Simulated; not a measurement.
# Sc4Au4, PBEsol: a self-consistent calculation at fixed positions

Program: an electronic-structure code (development build), plane waves with its own PAW datasets. The cell is strained, with displaced atoms. It was generated, and needn't be a real material.

## Input

Lengths are in Å, energies in eV and positions fractional. Keys for the starting density, mixing and convergence are left out.

```yaml
crystal:
  lattice:
    - [7.03436, -0.089835, 0.049374]
    - [-0.089835, 6.562154, -0.033209]
    - [0.024687, -0.016605, 3.493057]
  atoms:
    - { symbol: Sc, position: [0.239072, 0.270394, 0.529193] }
    - { symbol: Sc, position: [0.257381, 0.710034, 0.488306] }
    - { symbol: Sc, position: [0.706213, 0.29361, 0.57222] }
    - { symbol: Sc, position: [0.731138, 0.754399, 0.500819] }
    - { symbol: Au, position: [0.990856, 0.962818, 0.966125] }
    - { symbol: Au, position: [0.956169, 0.496024, 0.05472] }
    - { symbol: Au, position: [0.511417, 0.955984, 0.935643] }
    - { symbol: Au, position: [0.509112, 0.531841, 0.029442] }
kpoints:
  mp_grid: { grid: [3, 3, 5], shift: [0.0, 0.5, 0.5] }
magnetization:
  spin_polarized: false
scf:
  occupations: { method: fermi_dirac }
  lower_state_search: "off"
hamiltonian:
  pseudopotentials: { kind: paw }
  xc: pbesol
basis:
  ecutwfc: 420
```

## Result

- Free energy: -60478.8877 eV per cell, -7559.8610 eV per atom (its zero depends on the PAW datasets)
- Energy extrapolated to zero smearing: -60478.7811 eV per cell
- Valence electrons: 120
- k-points at the start of the run: 23
- Spin: not polarised

Electrons near each atom are the smooth valence density's integral over a sphere (radii in Å: Sc 1.40, Au 1.40). The spheres may overlap, only waves up to 11 Å⁻¹ are summed, and the values aren't ionic charges.

| Atom | Electrons |
|---|---|
| Sc 1 | 9.37 |
| Sc 2 | 9.56 |
| Sc 3 | 9.57 |
| Sc 4 | 9.77 |
| Au 5 | 17.80 |
| Au 6 | 17.92 |
| Au 7 | 17.95 |
| Au 8 | 18.12 |

Long-wave Fourier components of the smooth valence density, as its integral over the cell times exp(-iG·r), in electrons:

| h k l | d, Å | Re | Im |
|---|---|---|---|
| 1 0 0 | 7.032 | -4.16 | 7.56 |
| 0 1 0 | 6.560 | -6.67 | 11.7 |
| 1 -1 0 | 4.861 | 2.42 | 1.92 |
| 1 1 0 | 4.735 | -0.25 | -5.77 |
| 2 0 0 | 3.516 | 23.7 | -0.67 |
| 0 0 1 | 3.493 | 23.0 | 5.06 |
| 0 2 0 | 3.280 | 21.3 | 10.5 |
| 1 0 1 | 3.146 | 0.76 | 1.39 |
| 2 -1 0 | 3.134 | 7.56 | -11.8 |
| 1 0 -1 | 3.111 | 3.39 | 10.6 |
| 0 1 -1 | 3.095 | 0.26 | -5.63 |
| 0 1 1 | 3.071 | 5.71 | 19.3 |
| 2 1 0 | 3.066 | 2.30 | 2.71 |
| 1 -2 0 | 3.003 | 8.61 | 1.63 |

This state isn't known to be the ground state.
